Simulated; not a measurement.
# K2AlCl5, Hartree-Fock: a self-consistent calculation at fixed positions

Program: an electronic-structure code (development build), plane waves with its own PAW datasets. The cell is a known structure type with other elements put in, then strained and with its atoms displaced. It was generated, and needn't be a real material.

## Input

Lengths are in Å, energies in eV and positions fractional. Keys for the starting density, mixing and convergence are left out.

```yaml
crystal:
  lattice:
    - [6.632559, 0.032525, -0.029692]
    - [0.032525, 6.602221, -0.0302]
    - [-0.018413, -0.018727, 4.106234]
  atoms:
    - { symbol: K, position: [0.027832, 0.506417, 0.409073] }
    - { symbol: K, position: [0.509031, 0.037113, 0.456471] }
    - { symbol: Al, position: [0.996223, 0.007474, 0.982913] }
    - { symbol: Cl, position: [0.012437, 0.029096, 0.493683] }
    - { symbol: Cl, position: [0.223402, 0.230391, 0.995866] }
    - { symbol: Cl, position: [0.762799, 0.217371, 0.950775] }
    - { symbol: Cl, position: [0.772042, 0.785108, 0.983858] }
    - { symbol: Cl, position: [0.196469, 0.757317, 0.03295] }
kpoints:
  mp_grid: { grid: [2, 2, 3], shift: [0, 0, 0] }
magnetization:
  spin_polarized: false
scf:
  occupations: { method: fermi_dirac }
hamiltonian:
  pseudopotentials: { kind: paw }
  xc: hf
total_charge: 1
basis:
  ecutwfc: 420
```

## Result

The hybrid ran on the mesh above. Its free energy and density were then corrected to a 3×3×5 mesh, by adding the change that a PBE run showed between the two meshes.

- Free energy: -8906.6131 eV per cell, -1113.3266 eV per atom (its zero depends on the PAW datasets)
- Valence electrons: 55
- k-points at the start of the run: 8
- Spin: not polarised

Electrons near each atom are the smooth valence density's integral over a sphere (radii in Å: K 1.40, Al 1.40, Cl 1.28). The spheres may overlap, only waves up to 11 Å⁻¹ are summed, and the values aren't ionic charges.

| Atom | Electrons |
|---|---|
| K 1 | 7.91 |
| K 2 | 7.85 |
| Al 3 | 3.97 |
| Cl 4 | 6.64 |
| Cl 5 | 6.42 |
| Cl 6 | 6.37 |
| Cl 7 | 6.21 |
| Cl 8 | 6.30 |

Long-wave Fourier components of the smooth valence density, as its integral over the cell times exp(-iG·r), in electrons:

| h k l | d, Å | Re | Im |
|---|---|---|---|
| 1 0 0 | 6.632 | 12.3 | -1.07 |
| 0 1 0 | 6.602 | 11.4 | -2.84 |
| 1 1 0 | 4.702 | -6.23 | 4.50 |
| 1 -1 0 | 4.656 | -6.08 | 0.56 |
| 0 0 1 | 4.106 | 3.83 | -4.10 |
| 1 0 -1 | 3.505 | 3.10 | 2.58 |
| 0 1 -1 | 3.501 | -3.10 | -0.11 |
| 1 0 1 | 3.477 | -2.61 | -0.81 |
| 0 1 1 | 3.473 | 0.01 | 3.52 |
| 2 0 0 | 3.316 | 0.52 | -5.20 |
| 0 2 0 | 3.301 | -0.32 | -4.95 |
| 1 1 -1 | 3.112 | 5.10 | -3.74 |
| 1 -1 1 | 3.080 | 6.15 | 4.20 |
| 1 -1 -1 | 3.079 | 7.21 | -4.09 |

This state isn't known to be the ground state.
